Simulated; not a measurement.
# AgAsSe2, PBE: a self-consistent calculation at fixed positions

Program: an electronic-structure code (development build), plane waves with its own PAW datasets. The cell is strained, with displaced atoms. It was generated, and needn't be a real material.

## Input

Lengths are in Å, energies in eV and positions fractional. Keys for the starting density, mixing and convergence are left out.

```yaml
crystal:
  lattice:
    - [3.892946, 0.016777, -0.00314]
    - [-1.931944, 3.353073, 0.004542]
    - [-1.947078, 1.118049, 6.783815]
  atoms:
    - { symbol: Ag, position: [0.520976, 0.537856, 0.501827] }
    - { symbol: As, position: [0.995128, 0.005725, 0.981754] }
    - { symbol: Se, position: [0.256197, 0.701713, 0.811477] }
    - { symbol: Se, position: [0.76122, 0.297361, 0.270761] }
kpoints:
  mp_grid: { grid: [5, 5, 3], shift: [0.5, 0.0, 0.0] }
magnetization:
  spin_polarized: false
scf:
  occupations: { method: gaussian, width: 0.0579 }
  lower_state_search: "off"
hamiltonian:
  pseudopotentials: { kind: paw }
  xc: pbe
basis:
  ecutwfc: 420
```

## Result

- Free energy: -23384.5805 eV per cell, -5846.1451 eV per atom (its zero depends on the PAW datasets)
- Energy extrapolated to zero smearing: -23384.5803 eV per cell
- Valence electrons: 66
- k-points at the start of the run: 38
- Spin: not polarised

Electrons near each atom are the smooth valence density's integral over a sphere (radii in Å: Ag 1.40, As 1.40, Se 1.40). The spheres may overlap, only waves up to 11 Å⁻¹ are summed, and the values aren't ionic charges.

| Atom | Electrons |
|---|---|
| Ag 1 | 17.93 |
| As 2 | 13.85 |
| Se 3 | 15.07 |
| Se 4 | 14.91 |

Long-wave Fourier components of the smooth valence density, as the integral over the cell of the density times exp(-iG·r), in electrons:

| h k l | d, Å | Re | Im |
|---|---|---|---|
| 0 0 1 | 6.781 | -0.28 | 0.68 |
| 0 0 2 | 3.391 | 4.43 | 13.2 |
| 1 0 0 | 3.335 | -2.46 | 2.09 |
| 0 1 0 | 3.316 | -9.35 | 2.80 |
| 1 -1 -1 | 3.313 | 0.69 | -1.34 |
| 1 0 -1 | 3.209 | 1.52 | -6.98 |
| 0 1 1 | 3.193 | 1.56 | 3.17 |
| 1 -1 0 | 3.185 | 1.80 | 3.32 |
| 1 0 1 | 2.815 | 41.0 | -6.70 |
| 1 -1 -2 | 2.804 | 39.9 | 9.17 |
| 0 1 -1 | 2.802 | 39.3 | 0.76 |
| 1 0 -2 | 2.601 | -7.10 | -2.89 |
| 0 1 2 | 2.594 | -1.30 | 4.19 |
| 1 -1 1 | 2.586 | -9.80 | 2.97 |

This state isn't known to be the ground state.
